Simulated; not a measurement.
# N8Mo8, r2SCAN: a self-consistent calculation at fixed positions

Program: an electronic-structure code (development build), plane waves with its own PAW datasets. The cell is strained, with displaced atoms. It was generated, and needn't be a real material.

## Input

Lengths are in Å, energies in eV and positions fractional. Keys for the starting density, mixing and convergence are left out.

```yaml
crystal:
  lattice:
    - [5.814254, -0.049942, 0.018738]
    - [2.86387, 5.067665, -0.018236]
    - [0.018354, -0.031222, 5.791174]
  atoms:
    - { symbol: "N", position: [0.652683, 0.664741, 0.815032] }
    - { symbol: "N", position: [0.334373, 0.316398, 0.336194] }
    - { symbol: Mo, position: [0.997885, 0.999382, 0.552291] }
    - { symbol: Mo, position: [0.00733, 0.008944, 0.041361] }
    - { symbol: Mo, position: [0.999444, 0.507941, 0.554942] }
    - { symbol: Mo, position: [0.489918, 0.48293, 0.075096] }
    - { symbol: Mo, position: [0.538671, 0.967348, 0.558644] }
    - { symbol: Mo, position: [0.034981, 0.478761, 0.052602] }
    - { symbol: Mo, position: [0.511128, 0.507872, 0.550799] }
    - { symbol: Mo, position: [0.478189, 0.032987, 0.048669] }
    - { symbol: "N", position: [0.338063, 0.830926, 0.299643] }
    - { symbol: "N", position: [0.167711, 0.170719, 0.787912] }
    - { symbol: "N", position: [0.83797, 0.333198, 0.295246] }
    - { symbol: "N", position: [0.643673, 0.17935, 0.808347] }
    - { symbol: "N", position: [0.821232, 0.803883, 0.305615] }
    - { symbol: "N", position: [0.177713, 0.663227, 0.825872] }
kpoints:
  mp_grid: { grid: [4, 4, 3], shift: [0.5, 0.0, 0.5] }
magnetization:
  spin_polarized: false
scf:
  occupations: { method: cold, width: 0.0659 }
  lower_state_search: "off"
hamiltonian:
  pseudopotentials: { kind: paw }
  xc: r2scan
basis:
  ecutwfc: 500
```

## Result

- Free energy: -42825.6677 eV per cell, -2676.6042 eV per atom (its zero depends on the PAW datasets)
- Energy extrapolated to zero smearing: -42825.6682 eV per cell
- Valence electrons: 152
- k-points at the start of the run: 24
- Spin: not polarised

Electrons near each atom are the smooth valence density's integral over a sphere (radii in Å: N 1.02, Mo 1.40). The spheres may overlap, only waves up to 11 Å⁻¹ are summed, and the values aren't ionic charges.

| Atom | Electrons |
|---|---|
| N 1 | 4.93 |
| N 2 | 5.02 |
| Mo 3 | 12.79 |
| Mo 4 | 12.88 |
| Mo 5 | 12.98 |
| Mo 6 | 13.02 |
| Mo 7 | 13.06 |
| Mo 8 | 13.00 |
| Mo 9 | 12.93 |
| Mo 10 | 13.00 |
| N 11 | 4.95 |
| N 12 | 5.01 |
| N 13 | 4.97 |
| N 14 | 5.00 |
| N 15 | 4.98 |
| N 16 | 4.99 |

Long-wave Fourier components of the smooth valence density, as the integral over the cell of the density times exp(-iG·r), in electrons:

| h k l | d, Å | Re | Im |
|---|---|---|---|
| 0 0 1 | 5.791 | -0.13 | -0.01 |
| 0 1 0 | 5.092 | -1.21 | -2.31 |
| 1 0 0 | 5.086 | -1.24 | -2.07 |
| 1 1 0 | 5.012 | -1.42 | 1.17 |
| 0 1 -1 | 3.844 | 2.33 | -8.41 |
| 1 0 1 | 3.842 | -1.39 | -5.81 |
| 0 1 1 | 3.804 | -1.07 | -3.79 |
| 1 0 -1 | 3.801 | 1.67 | -7.46 |
| 1 1 1 | 3.790 | 0.89 | 1.70 |
| 1 1 -1 | 3.790 | 0.73 | 2.46 |
| 1 -1 0 | 2.953 | 1.82 | 2.01 |
| 1 2 0 | 2.910 | 0.93 | -1.46 |
| 2 1 0 | 2.907 | 0.47 | -1.37 |
| 0 0 2 | 2.895 | 26.8 | -19.6 |

This state isn't known to be the ground state.
